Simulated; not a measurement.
# Cu2K2O4, PBE +U: a self-consistent calculation at fixed positions

Program: an electronic-structure code (development build), plane waves with its own PAW datasets. The cell matches entry 1530993 of the Crystallography Open Database, at 1.020 times its volume per atom.

## Input

Lengths are in Å, energies in eV and positions fractional. Keys for the starting density, mixing and convergence are left out.

```yaml
crystal:
  lattice:
    - [2.20216156, 5.88870585, 0.0]
    - [2.20216156, -5.88870585, 0.0]
    - [0.0, 0.0, -5.45330705]
  atoms:
    - { symbol: Cu, position: [0.0059, 0.9941, 0.75] }
    - { symbol: Cu, position: [0.9941, 0.0059, 0.25] }
    - { symbol: K, position: [0.3005, 0.6995, 0.75] }
    - { symbol: K, position: [0.6995, 0.3005, 0.25] }
    - { symbol: O, position: [0.1049, 0.8951, 0.0] }
    - { symbol: O, position: [0.8951, 0.1049, 0.5] }
    - { symbol: O, position: [0.8951, 0.1049, 0.0] }
    - { symbol: O, position: [0.1049, 0.8951, 0.5] }
kpoints:
  mp_grid: { grid: [4, 4, 4], shift: [0.5, 0.5, 0.5] }
magnetization:
  spin_polarized: true
scf:
  occupations: { method: fermi_dirac }
hamiltonian:
  pseudopotentials: { kind: paw }
  xc: pbe
  hubbard:
    projectors: all-electron-ortho-atomic
    sites: [{ species: Cu, l: d, u_eff: 1.04 }]
basis:
  ecutwfc: 420
```

## Result

- Free energy: -18593.2559 eV per cell, -2324.1570 eV per atom (its zero depends on the PAW datasets)
- Energy extrapolated to zero smearing: -18593.2534 eV per cell
- Valence electrons: 80
- k-points at the start of the run: 12
- Spin: collinear, with every site's spin moment under 0.01 μB

Electrons near each atom are the smooth valence density's integral over a sphere (radii in Å: Cu 1.40, K 1.40, O 0.95). The spheres may overlap, only waves up to 11 Å⁻¹ are summed, and the values aren't ionic charges.

| Atom | Electrons |
|---|---|
| Cu 1 | 19.80 |
| Cu 2 | 19.80 |
| K 3 | 7.86 |
| K 4 | 7.86 |
| O 5 | 5.62 |
| O 6 | 5.62 |
| O 7 | 5.62 |
| O 8 | 5.62 |

Long-wave Fourier components of the smooth valence density, as its integral over the cell times exp(-iG·r), in electrons:

| h k l | d, Å | Re | Im |
|---|---|---|---|
| 1 -1 0 | 5.889 | 28.4 | 0.00 |
| 0 1 0 | 4.125 | 44.8 | 0.00 |
| 1 0 0 | 4.125 | 44.8 | 0.00 |
| 1 -1 1 | 4.001 | -5.07 | 0.00 |
| 1 -1 -1 | 4.001 | 5.07 | 0.00 |
| 0 1 1 | 3.290 | -11.6 | 0.00 |
| 0 1 -1 | 3.290 | 11.6 | 0.00 |
| 1 0 1 | 3.290 | 11.6 | 0.00 |
| 1 0 -1 | 3.290 | -11.6 | 0.00 |
| 2 -2 0 | 2.944 | 15.4 | 0.00 |
| 1 -2 0 | 2.931 | 29.3 | 0.00 |
| 2 -1 0 | 2.931 | 29.3 | 0.00 |
| 0 0 2 | 2.727 | -19.8 | 0.00 |
| 2 -2 1 | 2.591 | 12.3 | 0.00 |

This state isn't known to be the ground state.
